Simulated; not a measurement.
# CsTeAg4S2, PBEsol: a self-consistent calculation at fixed positions

Program: an electronic-structure code (development build), plane waves with its own PAW datasets. The cell is a crystal's, with a point defect. It was generated, and needn't be a real material.

## Input

Lengths are in Å, energies in eV and positions fractional. Keys for the starting density, mixing and convergence are left out.

```yaml
crystal:
  lattice:
    - [4.344294, 0.042336, -0.014829]
    - [0.042336, 4.349342, 0.057516]
    - [-0.03886, 0.150721, 11.282953]
  atoms:
    - { symbol: Cs, position: [0.51076, 0.517284, 0.495719] }
    - { symbol: Te, position: [0.507158, 0.492744, 0.016494] }
    - { symbol: Ag, position: [0.001749, 0.962842, 0.004619] }
    - { symbol: Ag, position: [0.960313, 0.477249, 0.19166] }
    - { symbol: Ag, position: [0.007909, 0.522606, 0.791948] }
    - { symbol: Ag, position: [0.498953, 0.972346, 0.797229] }
    - { symbol: S, position: [0.99724, 0.019628, 0.31167] }
    - { symbol: S, position: [0.982393, 0.012679, 0.676456] }
kpoints:
  mp_grid: { grid: [4, 4, 2], shift: [0.5, 0.0, 0.0] }
magnetization:
  spin_polarized: false
scf:
  occupations: { method: fermi_dirac }
  lower_state_search: "off"
hamiltonian:
  pseudopotentials: { kind: paw }
  xc: pbesol
basis:
  ecutwfc: 420
```

## Result

- Free energy: -44347.5182 eV per cell, -5543.4398 eV per atom (its zero depends on the PAW datasets)
- Energy extrapolated to zero smearing: -44347.4495 eV per cell
- Valence electrons: 113
- k-points at the start of the run: 16
- Spin: not polarised

Electrons near each atom are the smooth valence density's integral over a sphere (radii in Å: Cs 1.40, Te 1.40, Ag 1.40, S 1.32). The spheres may overlap, only waves up to 11 Å⁻¹ are summed, and the values aren't ionic charges.

| Atom | Electrons |
|---|---|
| Cs 1 | 6.68 |
| Te 2 | 13.99 |
| Ag 3 | 17.89 |
| Ag 4 | 18.03 |
| Ag 5 | 18.01 |
| Ag 6 | 17.99 |
| S 7 | 5.13 |
| S 8 | 5.27 |

Long-wave Fourier components of the smooth valence density, as its integral over the cell times exp(-iG·r), in electrons:

| h k l | d, Å | Re | Im |
|---|---|---|---|
| 0 0 1 | 11.280 | 37.4 | 15.6 |
| 0 0 2 | 5.640 | -11.0 | 2.76 |
| 0 1 0 | 4.348 | -9.17 | 5.40 |
| 1 0 0 | 4.344 | 21.3 | 4.18 |
| 0 1 1 | 4.093 | -7.02 | 17.7 |
| 1 0 -1 | 4.063 | 5.72 | 13.5 |
| 1 0 1 | 4.044 | 13.7 | -11.7 |
| 0 1 -1 | 4.021 | 6.26 | -10.9 |
| 0 0 3 | 3.760 | -6.93 | -16.9 |
| 0 1 2 | 3.489 | 2.23 | 12.2 |
| 1 0 -2 | 3.453 | -17.8 | 7.38 |
| 1 0 2 | 3.429 | -11.7 | -10.4 |
| 0 1 -2 | 3.400 | 9.37 | -9.30 |
| 1 1 0 | 3.103 | -6.47 | -2.69 |

This state isn't known to be the ground state.
